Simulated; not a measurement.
# O3B, PBEsol: a self-consistent calculation at fixed positions

Program: an electronic-structure code (development build), plane waves with its own PAW datasets. The system is an isolated atom, molecule or cluster in a periodic box.

## Input

Lengths are in Å, energies in eV and positions fractional. Keys for the starting density, mixing and convergence are left out.

```yaml
crystal:
  lattice:
    - [8.802669, 0.0, 0.0]
    - [0.0, 8.917959, 0.0]
    - [0.0, 0.0, 9.593831]
  atoms:
    - { symbol: O, position: [0.58187236, 0.587277845, 0.459670693] }
    - { symbol: O, position: [0.461909467, 0.444772525, 0.616353552] }
    - { symbol: O, position: [0.41812764, 0.412722155, 0.383646448] }
    - { symbol: B, position: [0.488032207, 0.482885681, 0.485564034] }
kpoints:
  mp_grid: { grid: [1, 1, 1], shift: [0.0, 0.0, 0.0] }
magnetization:
  spin_polarized: false
scf:
  occupations: { method: fermi_dirac }
  lower_state_search: "off"
hamiltonian:
  pseudopotentials: { kind: paw }
  xc: pbesol
total_charge: 1
basis:
  ecutwfc: 420
```

## Result

- Free energy: -1816.9395 eV per cell, -454.2349 eV per atom (its zero depends on the PAW datasets)
- Energy extrapolated to zero smearing: -1816.7389 eV per cell
- Valence electrons: 20
- k-points at the start of the run: 1
- Spin: not polarised

Electrons near each atom are the smooth valence density's integral over a sphere (radii in Å: O 0.95, B 1.15). The spheres may overlap, only waves up to 11 Å⁻¹ are summed, and the values aren't ionic charges.

| Atom | Electrons |
|---|---|
| O 1 | 5.46 |
| O 2 | 5.39 |
| O 3 | 5.40 |
| B 4 | 6.26 |

Long-wave Fourier components of the smooth valence density, as its integral over the cell times exp(-iG·r), in electrons:

| h k l | d, Å | Re | Im |
|---|---|---|---|
| 0 0 1 | 9.594 | -16.2 | -1.63 |
| 0 1 0 | 8.918 | -17.1 | -2.15 |
| 1 0 0 | 8.803 | -17.5 | -1.49 |
| 0 1 1 | 6.532 | 13.9 | 1.99 |
| 0 1 -1 | 6.532 | 13.8 | -0.09 |
| 1 0 1 | 6.486 | 13.9 | 1.51 |
| 1 0 -1 | 6.486 | 14.4 | -0.51 |
| 1 1 0 | 6.265 | 11.8 | 3.36 |
| 1 -1 0 | 6.265 | 18.3 | -0.65 |
| 1 1 1 | 5.245 | -9.50 | -1.05 |
| 1 1 -1 | 5.245 | -9.51 | -1.88 |
| 1 -1 1 | 5.245 | -14.5 | -1.07 |
| 1 -1 -1 | 5.245 | -15.1 | 1.96 |
| 0 0 2 | 4.797 | 7.43 | 2.85 |

This state isn't known to be the ground state.
